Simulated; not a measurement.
# Th2TeN2, r2SCAN: a self-consistent calculation at fixed positions

Program: an electronic-structure code (development build), plane waves with its own PAW datasets. The cell is a known structure type with other elements put in, at an estimated volume, with no exact symmetry. It was generated, and needn't be a real material.

## Input

Lengths are in Å, energies in eV and positions fractional. Keys for the starting density, mixing and convergence are left out.

```yaml
crystal:
  lattice:
    - [0.04914621, 4.03362606, 0.01999793]
    - [4.19657579, 0.04914621, -0.08314178]
    - [2.25500915, 2.00960118, -6.47104472]
  atoms:
    - { symbol: Th, position: [0.357783, 0.367789, 0.287689] }
    - { symbol: Th, position: [0.625425, 0.692939, 0.708674] }
    - { symbol: Te, position: [0.02594, 0.015516, 0.98604] }
    - { symbol: "N", position: [0.187336, 0.794009, 0.525076] }
    - { symbol: "N", position: [0.797993, 0.233711, 0.457161] }
kpoints:
  mp_grid: { grid: [5, 5, 3], shift: [0.0, 0.0, 0.5] }
magnetization:
  spin_polarized: false
scf:
  occupations: { method: fermi_dirac }
  lower_state_search: "off"
hamiltonian:
  pseudopotentials: { kind: paw }
  xc: r2scan
basis:
  ecutwfc: 500
```

## Result

- Free energy: -34261.6599 eV per cell, -6852.3320 eV per atom (its zero depends on the PAW datasets)
- Energy extrapolated to zero smearing: -34261.6580 eV per cell
- Valence electrons: 50
- k-points at the start of the run: 38
- Spin: not polarised

Electrons near each atom are the smooth valence density's integral over a sphere (radii in Å: Th 1.40, Te 1.40, N 1.02). The spheres may overlap, only waves up to 11 Å⁻¹ are summed, and the values aren't ionic charges.

| Atom | Electrons |
|---|---|
| Th 1 | 8.64 |
| Th 2 | 8.65 |
| Te 3 | 14.29 |
| N 4 | 4.91 |
| N 5 | 4.95 |

Long-wave Fourier components of the smooth valence density, as its integral over the cell times exp(-iG·r), in electrons:

| h k l | d, Å | Re | Im |
|---|---|---|---|
| 0 0 1 | 6.435 | 0.14 | 0.66 |
| 0 1 1 | 4.035 | -0.01 | 1.53 |
| 0 1 0 | 3.940 | 7.00 | -0.07 |
| 1 0 0 | 3.860 | 6.47 | -2.15 |
| 1 0 1 | 3.837 | 3.93 | -1.40 |
| 0 0 2 | 3.218 | 8.92 | 2.35 |
| 0 1 2 | 3.061 | 20.7 | -0.30 |
| 1 0 -1 | 2.954 | 11.9 | -2.01 |
| 1 1 1 | 2.942 | 9.49 | -2.64 |
| 0 1 -1 | 2.940 | 16.3 | -3.15 |
| 1 0 2 | 2.923 | 15.4 | 0.53 |
| 1 -1 0 | 2.872 | 9.88 | 0.30 |
| 1 1 2 | 2.697 | 13.4 | -0.14 |
| 1 -1 -1 | 2.658 | 12.6 | -1.01 |

This state isn't known to be the ground state.
